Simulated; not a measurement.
# RbHgN2O6, LDA with spin-orbit coupling: a self-consistent calculation at fixed positions

Program: an electronic-structure code (development build), plane waves with its own PAW datasets. The cell is a crystal's, with a point defect. It was generated, and needn't be a real material.

## Input

Lengths are in Å, energies in eV and positions fractional. Keys for the starting density, mixing and convergence are left out.

```yaml
crystal:
  lattice:
    - [5.550167, 0.007748, -0.047612]
    - [0.007748, 5.575148, 0.010696]
    - [-0.047612, 0.010696, 5.518732]
  atoms:
    - { symbol: Rb, position: [0.017985, 0.997655, 0.024689] }
    - { symbol: Hg, position: [0.500962, 0.489577, 0.511086] }
    - { symbol: "N", position: [0.513423, 0.976729, 0.487255] }
    - { symbol: "N", position: [0.500719, 0.499884, 0.010001] }
    - { symbol: O, position: [0.992422, 0.249221, 0.467114] }
    - { symbol: O, position: [0.013581, 0.78534, 0.512894] }
    - { symbol: O, position: [0.485501, 0.000821, 0.220569] }
    - { symbol: O, position: [0.46206, 0.013089, 0.756934] }
    - { symbol: O, position: [0.284404, 0.506935, 0.998887] }
    - { symbol: O, position: [0.756758, 0.492699, 0.999047] }
kpoints:
  mp_grid: { grid: [3, 3, 3], shift: [0.0, 0.5, 0.0] }
magnetization:
  noncollinear: true
  spin_orbit: true
scf:
  occupations: { method: fermi_dirac }
hamiltonian:
  pseudopotentials: { kind: paw_fr }
  xc: lda
basis:
  ecutwfc: 420
```

## Result

- Free energy: -20786.4747 eV per cell, -2078.6475 eV per atom (its zero depends on the PAW datasets)
- Energy extrapolated to zero smearing: -20786.2708 eV per cell
- Valence electrons: 75
- k-points at the start of the run: 14
- Spin: spinor wavefunctions, with every site's spin moment under 0.01 μB

Electrons near each atom are the smooth valence density's integral over a sphere (radii in Å: Rb 1.40, Hg 1.40, N 1.02, O 0.95). The spheres may overlap, only waves up to 11 Å⁻¹ are summed, and the values aren't ionic charges.

| Atom | Electrons |
|---|---|
| Rb 1 | 7.45 |
| Hg 2 | 18.33 |
| N 3 | 4.61 |
| N 4 | 5.56 |
| O 5 | 5.16 |
| O 6 | 5.15 |
| O 7 | 5.43 |
| O 8 | 5.37 |
| O 9 | 5.86 |
| O 10 | 5.43 |

Long-wave Fourier components of the smooth valence density, as its integral over the cell times exp(-iG·r), in electrons:

| h k l | d, Å | Re | Im |
|---|---|---|---|
| 0 1 0 | 5.575 | -8.75 | -1.01 |
| 1 0 0 | 5.550 | -19.1 | -2.06 |
| 0 0 1 | 5.518 | -9.40 | -1.00 |
| 1 0 -1 | 3.947 | 7.73 | 1.11 |
| 1 1 0 | 3.939 | 13.6 | -1.53 |
| 0 1 1 | 3.929 | 2.47 | -1.37 |
| 1 -1 0 | 3.928 | 11.7 | -2.97 |
| 0 1 -1 | 3.914 | 4.31 | 2.26 |
| 1 0 1 | 3.880 | 9.10 | -2.72 |
| 1 -1 -1 | 3.223 | -5.75 | -1.14 |
| 1 1 -1 | 3.220 | -2.61 | -1.44 |
| 1 1 1 | 3.192 | -4.82 | -0.90 |
| 1 -1 1 | 3.178 | -1.14 | -0.21 |
| 0 2 0 | 2.788 | 29.0 | 3.58 |

A later search on this cell and these settings reached a lower state, so the state above isn't the ground state.
